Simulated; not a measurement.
# Rh3Ce, PBE +U: a self-consistent calculation at fixed positions

Program: an electronic-structure code (development build), plane waves with its own PAW datasets. The cell is strained, with displaced atoms. It was generated, and needn't be a real material.

## Input

Lengths are in Å, energies in eV and positions fractional. Keys for the starting density, mixing and convergence are left out.

```yaml
crystal:
  lattice:
    - [4.023727, 0.028975, -0.019271]
    - [0.028975, 3.988219, 0.025119]
    - [-0.019271, 0.025119, 3.936895]
  atoms:
    - { symbol: Rh, position: [0.968238, 0.521157, 0.506957], spin: 4.0 }
    - { symbol: Rh, position: [0.464063, 0.991257, 0.521178], spin: -4.0 }
    - { symbol: Rh, position: [0.468317, 0.476592, 0.002968], spin: 4.0 }
    - { symbol: Ce, position: [0.995284, 0.003118, 0.019709], spin: -2.28 }
kpoints:
  mp_grid: { grid: [5, 5, 5], shift: [0.5, 0.0, 0.5] }
magnetization:
  spin_polarized: true
scf:
  occupations: { method: fermi_dirac }
  lower_state_search: "off"
hamiltonian:
  pseudopotentials: { kind: paw }
  xc: pbe
  hubbard:
    projectors: atomic
    sites:
      - { species: Ce, l: f, u: 7.8, j: 0.8 }
      - { species: Rh, l: d, u: 1.56, j: 0.95 }
basis:
  ecutwfc: 420
```

## Result

- Free energy: -25782.4594 eV per cell, -6445.6148 eV per atom (its zero depends on the PAW datasets)
- Valence electrons: 63
- Spin: collinear
- Total spin moment of the cell: about -0.8 μB

Electrons near each atom are the smooth valence density's integral over a sphere (radii in Å: Rh 1.40, Ce 1.40). The spheres may overlap, only waves up to 11 Å⁻¹ are summed, and the values aren't ionic charges. The spin moments are the program's own, from other spheres that don't overlap.

| Atom | Electrons | Spin moment, μB |
|---|---|---|
| Rh 1 | 16.45 | 0.07 |
| Rh 2 | 16.46 | 0.04 |
| Rh 3 | 16.44 | 0.07 |
| Ce 4 | 9.83 | -0.92 |

Long-wave Fourier components of the smooth valence density, as its integral over the cell times exp(-iG·r), in electrons:

| h k l | d, Å | Re | Im |
|---|---|---|---|
| 1 0 0 | 4.023 | -5.81 | -2.72 |
| 0 1 0 | 3.988 | -5.91 | 0.40 |
| 0 0 1 | 3.937 | -6.08 | 1.20 |
| 1 1 0 | 2.853 | -6.24 | 0.00 |
| 1 0 -1 | 2.828 | -6.20 | -0.44 |
| 0 1 1 | 2.820 | -6.12 | -2.89 |
| 1 -1 0 | 2.812 | -5.35 | -4.32 |
| 1 0 1 | 2.800 | -5.80 | -2.83 |
| 0 1 -1 | 2.784 | -5.76 | -4.02 |
| 1 1 1 | 2.312 | 26.5 | 3.75 |
| 1 1 -1 | 2.308 | 25.7 | 7.44 |
| 1 -1 -1 | 2.305 | 26.0 | 6.45 |
| 1 -1 1 | 2.271 | 26.0 | 2.68 |
| 2 0 0 | 2.012 | 20.0 | 8.27 |

This state isn't known to be the ground state. An open f shell has many self-consistent states, and a run often ends in a higher one.
